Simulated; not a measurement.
# C4Pt2Rb4, a composed functional: a self-consistent calculation at fixed positions

Program: an electronic-structure code (development build), plane waves with its own PAW datasets. The cell is a known structure type with other elements put in, at an estimated volume, with no exact symmetry. It was generated, and needn't be a real material.

## Input

Lengths are in Å, energies in eV and positions fractional. Keys for the starting density, mixing and convergence are left out.

```yaml
crystal:
  lattice:
    - [5.32667651, -0.00101012, 0.0022435]
    - [-2.66202996, 4.61533132, 5.17961069]
    - [2.6663959, -4.61850754, 5.18468113]
  atoms:
    - { symbol: C, position: [0.993412, 0.188484, 0.187617] }
    - { symbol: C, position: [0.004889, 0.688236, 0.690623] }
    - { symbol: C, position: [0.996234, 0.302943, 0.311565] }
    - { symbol: C, position: [0.00565, 0.814939, 0.812403] }
    - { symbol: Pt, position: [0.989943, 0.000347, 0.007302] }
    - { symbol: Pt, position: [0.001823, 0.503416, 0.497209] }
    - { symbol: Rb, position: [0.329283, 0.966061, 0.300797] }
    - { symbol: Rb, position: [0.338229, 0.470391, 0.803017] }
    - { symbol: Rb, position: [0.660155, 0.525247, 0.187867] }
    - { symbol: Rb, position: [0.667034, 0.026979, 0.698029] }
kpoints:
  mp_grid: { grid: [4, 3, 3], shift: [0.5, 0.5, 0.5] }
magnetization:
  spin_polarized: false
scf:
  occupations: { method: fermi_dirac }
  lower_state_search: "off"
hamiltonian:
  pseudopotentials: { kind: paw }
  xc: { exchange: { pbe: 0.22, rpw86: 0.78 }, correlation: pbe }
basis:
  ecutwfc: 420
```

## Result

- Free energy: -39367.7871 eV per cell, -3936.7787 eV per atom (its zero depends on the PAW datasets)
- Energy extrapolated to zero smearing: -39367.7862 eV per cell
- Valence electrons: 88
- k-points at the start of the run: 18
- Spin: not polarised

Electrons near each atom are the smooth valence density's integral over a sphere (radii in Å: C 1.06, Pt 1.40, Rb 1.40). The spheres may overlap, only waves up to 11 Å⁻¹ are summed, and the values aren't ionic charges.

| Atom | Electrons |
|---|---|
| C 1 | 4.49 |
| C 2 | 4.31 |
| C 3 | 4.40 |
| C 4 | 4.30 |
| Pt 5 | 17.36 |
| Pt 6 | 17.26 |
| Rb 7 | 7.48 |
| Rb 8 | 7.47 |
| Rb 9 | 7.47 |
| Rb 10 | 7.47 |

Long-wave Fourier components of the smooth valence density, as its integral over the cell times exp(-iG·r), in electrons:

| h k l | d, Å | Re | Im |
|---|---|---|---|
| 0 0 1 | 6.896 | 0.60 | -0.90 |
| 0 1 0 | 6.892 | 0.20 | 0.34 |
| 0 1 1 | 5.182 | 16.3 | -0.99 |
| 1 0 1 | 4.739 | -0.39 | 0.32 |
| 1 -1 0 | 4.736 | 0.08 | 0.94 |
| 0 1 -1 | 4.616 | 29.7 | 0.20 |
| 1 -1 1 | 4.615 | 29.9 | 0.45 |
| 1 0 0 | 4.613 | 29.4 | 0.65 |
| 0 0 2 | 3.448 | 1.38 | -1.11 |
| 1 0 2 | 3.448 | 35.1 | 0.76 |
| 1 1 1 | 3.446 | 1.58 | -0.68 |
| 0 2 0 | 3.446 | 34.9 | -0.07 |
| 1 -1 -1 | 3.445 | 34.8 | 0.84 |
| 1 -2 0 | 3.445 | 1.10 | 1.76 |

This state isn't known to be the ground state.
